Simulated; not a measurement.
# Fe2F4, PBE: a self-consistent calculation at fixed positions

Program: an electronic-structure code (development build), plane waves with its own PAW datasets. The cell is a known structure type with other elements put in, at an estimated volume. It was generated, and needn't be a real material.

## Input

Lengths are in Å, energies in eV and positions fractional. Keys for the starting density, mixing and convergence are left out.

```yaml
crystal:
  lattice:
    - [4.847502, 0.0, 0.0]
    - [0.0, 4.847502, 0.0]
    - [0.0, 0.0, 3.314807]
  atoms:
    - { symbol: Fe, position: [0.0, 0.0, 0.0], spin: 4, spin_axis: [-0.07004, 0.07834, -0.99446] }
    - { symbol: Fe, position: [0.5, 0.5, 0.5], spin: 4, spin_axis: [-0.38049, -0.07047, 0.9221] }
    - { symbol: F, position: [0.31, 0.31, 0.0] }
    - { symbol: F, position: [0.19, 0.81, 0.5] }
    - { symbol: F, position: [0.69, 0.69, 0.0] }
    - { symbol: F, position: [0.81, 0.19, 0.5] }
kpoints:
  mp_grid: { grid: [4, 4, 5], shift: [0.0, 0.0, 0.5] }
magnetization:
  noncollinear: true
  spin_orbit: false
scf:
  occupations: { method: methfessel_paxton, width: 0.1772 }
hamiltonian:
  pseudopotentials: { kind: paw }
  xc: pbe
basis:
  ecutwfc: 420
```

## Result

- Free energy: -12194.6297 eV per cell, -2032.4383 eV per atom (its zero depends on the PAW datasets)
- Energy extrapolated to zero smearing: -12194.6387 eV per cell
- Valence electrons: 60
- k-points at the start of the run: 18
- Spin: spinor wavefunctions
- Total spin moment of the cell: about (0.0, 0.0, 0.0) μB

Electrons near each atom are the smooth valence density's integral over a sphere (radii in Å: Fe 1.40, F 0.96). The spheres may overlap, only waves up to 11 Å⁻¹ are summed, and the values aren't ionic charges. The spin moments are the program's own, under a smooth weight round each atom that overlaps its neighbours', so an atom can show some of a neighbour's spin and they needn't add up to the total.

| Atom | Electrons | Spin moment (x, y, z), μB |
|---|---|---|
| Fe 1 | 15.19 | 0.55, 0.26, -3.39 |
| Fe 2 | 15.19 | -0.55, -0.26, 3.38 |
| F 3 | 6.71 | -0.01, -0.01, 0.09 |
| F 4 | 6.71 | 0.01, 0.01, -0.09 |
| F 5 | 6.71 | -0.01, -0.01, 0.09 |
| F 6 | 6.71 | 0.01, 0.01, -0.09 |

Long-wave Fourier components of the smooth valence density, as its integral over the cell times exp(-iG·r), in electrons:

| h k l | d, Å | Re | Im |
|---|---|---|---|
| 1 1 0 | 3.428 | 27.2 | 0.00 |
| 1 -1 0 | 3.428 | 27.2 | 0.00 |
| 0 1 1 | 2.736 | 13.8 | 0.00 |
| 0 1 -1 | 2.736 | 13.8 | 0.00 |
| 1 0 1 | 2.736 | 13.8 | 0.00 |
| 1 0 -1 | 2.736 | 13.8 | 0.00 |
| 0 2 0 | 2.424 | 6.01 | 0.00 |
| 2 0 0 | 2.424 | 6.01 | 0.00 |
| 1 1 1 | 2.383 | -16.1 | 0.00 |
| 1 1 -1 | 2.383 | -16.1 | 0.00 |
| 1 -1 1 | 2.383 | 16.1 | 0.00 |
| 1 -1 -1 | 2.383 | 16.1 | 0.00 |
| 1 2 0 | 2.168 | 11.3 | 0.00 |
| 1 -2 0 | 2.168 | -11.3 | 0.00 |

This state isn't known to be the ground state.
